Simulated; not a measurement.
# In4N4, r2SCAN: a self-consistent calculation at fixed positions

Program: an electronic-structure code (development build), plane waves with its own PAW datasets. The cell is strained, with displaced atoms. It was generated, and needn't be a real material.

## Input

Lengths are in Å, energies in eV and positions fractional. Keys for the starting density, mixing and convergence are left out.

```yaml
crystal:
  lattice:
    - [5.14968, 2.97531, 0.012762]
    - [-1.71281, 2.968814, -0.005449]
    - [0.014672, -0.001668, 5.525722]
  atoms:
    - { symbol: In, position: [0.161733, 0.507322, 0.993273] }
    - { symbol: In, position: [0.666422, 0.999303, 0.990195] }
    - { symbol: In, position: [0.340561, 0.007164, 0.508281] }
    - { symbol: In, position: [0.825133, 0.521403, 0.508154] }
    - { symbol: "N", position: [0.174494, 0.505844, 0.391915] }
    - { symbol: "N", position: [0.66176, 0.991199, 0.373882] }
    - { symbol: "N", position: [0.322136, 0.004367, 0.882526] }
    - { symbol: "N", position: [0.842418, 0.500019, 0.887717] }
kpoints:
  mp_grid: { grid: [3, 5, 3], shift: [0.5, 0.5, 0.0] }
magnetization:
  spin_polarized: false
scf:
  occupations: { method: fermi_dirac, width: 0.1363 }
  lower_state_search: "off"
hamiltonian:
  pseudopotentials: { kind: paw }
  xc: r2scan
basis:
  ecutwfc: 500
```

## Result

- Free energy: -23986.3019 eV per cell, -2998.2877 eV per atom (its zero depends on the PAW datasets)
- Energy extrapolated to zero smearing: -23986.3013 eV per cell
- Valence electrons: 72
- k-points at the start of the run: 23
- Spin: not polarised

Electrons near each atom are the smooth valence density's integral over a sphere (radii in Å: In 1.40, N 1.02). The spheres may overlap, only waves up to 11 Å⁻¹ are summed, and the values aren't ionic charges.

| Atom | Electrons |
|---|---|
| In 1 | 12.02 |
| In 2 | 11.88 |
| In 3 | 12.03 |
| In 4 | 11.87 |
| N 5 | 4.95 |
| N 6 | 5.02 |
| N 7 | 5.04 |
| N 8 | 5.07 |

Long-wave Fourier components of the smooth valence density, as the integral over the cell of the density times exp(-iG·r), in electrons:

| h k l | d, Å | Re | Im |
|---|---|---|---|
| 1 0 0 | 5.947 | -0.44 | 0.17 |
| 0 0 1 | 5.526 | 0.05 | 2.08 |
| 1 0 1 | 4.057 | 1.74 | 0.48 |
| 1 0 -1 | 4.040 | 1.17 | -0.53 |
| 0 1 0 | 3.428 | 0.08 | 1.41 |
| 2 0 0 | 2.974 | -21.9 | -0.33 |
| 1 1 0 | 2.970 | -23.1 | 0.71 |
| 1 -1 0 | 2.969 | -21.0 | -0.88 |
| 0 1 -1 | 2.917 | -0.12 | -0.53 |
| 0 1 1 | 2.909 | 0.35 | -0.63 |
| 0 0 2 | 2.763 | 29.4 | 13.1 |
| 2 0 1 | 2.623 | -6.66 | -16.0 |
| 1 -1 1 | 2.621 | 5.73 | 14.6 |
| 1 1 -1 | 2.617 | -6.18 | 15.2 |

This state isn't known to be the ground state.
